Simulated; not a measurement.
# GdSi6, r2SCAN: a self-consistent calculation at fixed positions

Program: an electronic-structure code (development build), plane waves with its own PAW datasets. The cell is a known structure type with other elements put in, then strained and with its atoms displaced. It was generated, and needn't be a real material.

## Input

Lengths are in Å, energies in eV and positions fractional. Keys for the starting density, mixing and convergence are left out.

```yaml
crystal:
  lattice:
    - [5.071063, 0.106129, -0.111566]
    - [0.106129, 5.036841, -0.055266]
    - [-0.111566, -0.055266, 5.054837]
  atoms:
    - { symbol: Gd, position: [0.514492, 0.552515, 0.482124] }
    - { symbol: Si, position: [0.288797, 0.957067, 0.999829] }
    - { symbol: Si, position: [0.986034, 0.313325, 0.914808] }
    - { symbol: Si, position: [0.697059, 0.986233, 0.97402] }
    - { symbol: Si, position: [0.021014, 0.728041, 0.982615] }
    - { symbol: Si, position: [0.981414, 0.975363, 0.312002] }
    - { symbol: Si, position: [0.002005, 0.974408, 0.712727] }
kpoints:
  mp_grid: { grid: [4, 4, 4], shift: [0.0, 0.0, 0.0] }
magnetization:
  spin_polarized: true
scf:
  occupations: { method: gaussian, width: 0.1929 }
hamiltonian:
  pseudopotentials: { kind: paw }
  xc: r2scan
basis:
  ecutwfc: 500
```

## Result

- Free energy: -13165.4927 eV per cell, -1880.7847 eV per atom (its zero depends on the PAW datasets)
- Energy extrapolated to zero smearing: -13165.4563 eV per cell
- Valence electrons: 42
- k-points at the start of the run: 36
- Spin: collinear
- Total spin moment of the cell: about 7.5 μB

Electrons near each atom are the smooth valence density's integral over a sphere (radii in Å: Gd 1.40, Si 1.40). The spheres may overlap, only waves up to 11 Å⁻¹ are summed, and the values aren't ionic charges. The spin moments are the program's own, from other spheres that don't overlap.

| Atom | Electrons | Spin moment, μB |
|---|---|---|
| Gd 1 | 15.52 | 7.18 |
| Si 2 | 4.84 | 0.00 |
| Si 3 | 4.19 | 0.00 |
| Si 4 | 4.55 | 0.00 |
| Si 5 | 5.39 | 0.01 |
| Si 6 | 4.32 | 0.00 |
| Si 7 | 5.33 | 0.00 |

Long-wave Fourier components of the smooth valence density, as its integral over the cell times exp(-iG·r), in electrons:

| h k l | d, Å | Re | Im |
|---|---|---|---|
| 1 0 0 | 5.064 | -5.17 | 1.38 |
| 0 0 1 | 5.050 | -5.68 | 0.65 |
| 0 1 0 | 5.033 | -4.48 | 6.62 |
| 1 0 -1 | 3.656 | 13.0 | -3.84 |
| 1 1 0 | 3.646 | 13.2 | -4.25 |
| 0 1 -1 | 3.602 | 11.6 | -4.27 |
| 0 1 1 | 3.529 | 13.4 | -1.71 |
| 1 0 1 | 3.501 | 12.6 | 1.02 |
| 1 -1 0 | 3.498 | 12.1 | 2.40 |
| 1 1 -1 | 3.023 | -10.6 | 5.39 |
| 1 -1 -1 | 2.897 | -11.5 | -1.22 |
| 1 1 1 | 2.893 | -10.2 | 3.01 |
| 1 -1 1 | 2.855 | -11.3 | -3.74 |
| 2 0 0 | 2.532 | 10.3 | -1.65 |

This state isn't known to be the ground state.
